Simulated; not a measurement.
# HgLa, r2SCAN0: a self-consistent calculation at fixed positions

Program: an electronic-structure code (development build), plane waves with its own PAW datasets. The cell is a crystal's, with a point defect. It was generated, and needn't be a real material.

## Input

Lengths are in Å, energies in eV and positions fractional. Keys for the starting density, mixing and convergence are left out.

```yaml
crystal:
  lattice:
    - [3.782147, -0.006343, -0.009494]
    - [-0.006343, 3.85701, 0.019795]
    - [-0.009494, 0.019795, 3.817105]
  atoms:
    - { symbol: Hg, position: [0.030136, 0.95624, 0.91269] }
    - { symbol: La, position: [0.582735, 0.520198, 0.487174] }
kpoints:
  mp_grid: { grid: [3, 3, 3], shift: [0, 0, 0] }
magnetization:
  spin_polarized: false
scf:
  occupations: { method: fermi_dirac }
hamiltonian:
  pseudopotentials: { kind: paw }
  xc: r2scan0
basis:
  ecutwfc: 500
```

## Result

The hybrid ran on the mesh above. Its free energy and density were then corrected to a 5×5×5 mesh, by adding the change that an r2SCAN run showed between the two meshes.

- Free energy: -20090.5128 eV per cell, -10045.2564 eV per atom (its zero depends on the PAW datasets)
- Valence electrons: 31
- k-points at the start of the run: 14
- Spin: not polarised

Electrons near each atom are the smooth valence density's integral over a sphere (radii in Å: Hg 1.40, La 1.40). The spheres may overlap, only waves up to 11 Å⁻¹ are summed, and the values aren't ionic charges.

| Atom | Electrons |
|---|---|
| Hg 1 | 18.77 |
| La 2 | 8.21 |

Long-wave Fourier components of the smooth valence density, as its integral over the cell times exp(-iG·r), in electrons:

| h k l | d, Å | Re | Im |
|---|---|---|---|
| 0 1 0 | 3.857 | 8.76 | 4.79 |
| 0 0 1 | 3.817 | 7.12 | 7.32 |
| 1 0 0 | 3.782 | 9.73 | -0.02 |
| 0 1 1 | 2.727 | 11.0 | 8.27 |
| 1 -1 0 | 2.705 | 13.2 | -6.33 |
| 0 1 -1 | 2.699 | 14.0 | -3.71 |
| 1 1 0 | 2.696 | 13.9 | -0.96 |
| 1 0 -1 | 2.693 | 11.0 | -9.40 |
| 1 0 1 | 2.680 | 13.4 | 2.64 |
| 1 -1 -1 | 2.218 | 2.88 | -6.65 |
| 1 1 1 | 2.206 | 5.39 | 6.37 |
| 1 1 -1 | 2.198 | 6.40 | -2.60 |
| 1 -1 1 | 2.196 | 6.88 | 1.37 |
| 0 2 0 | 1.928 | 7.34 | 3.52 |

This state isn't known to be the ground state.
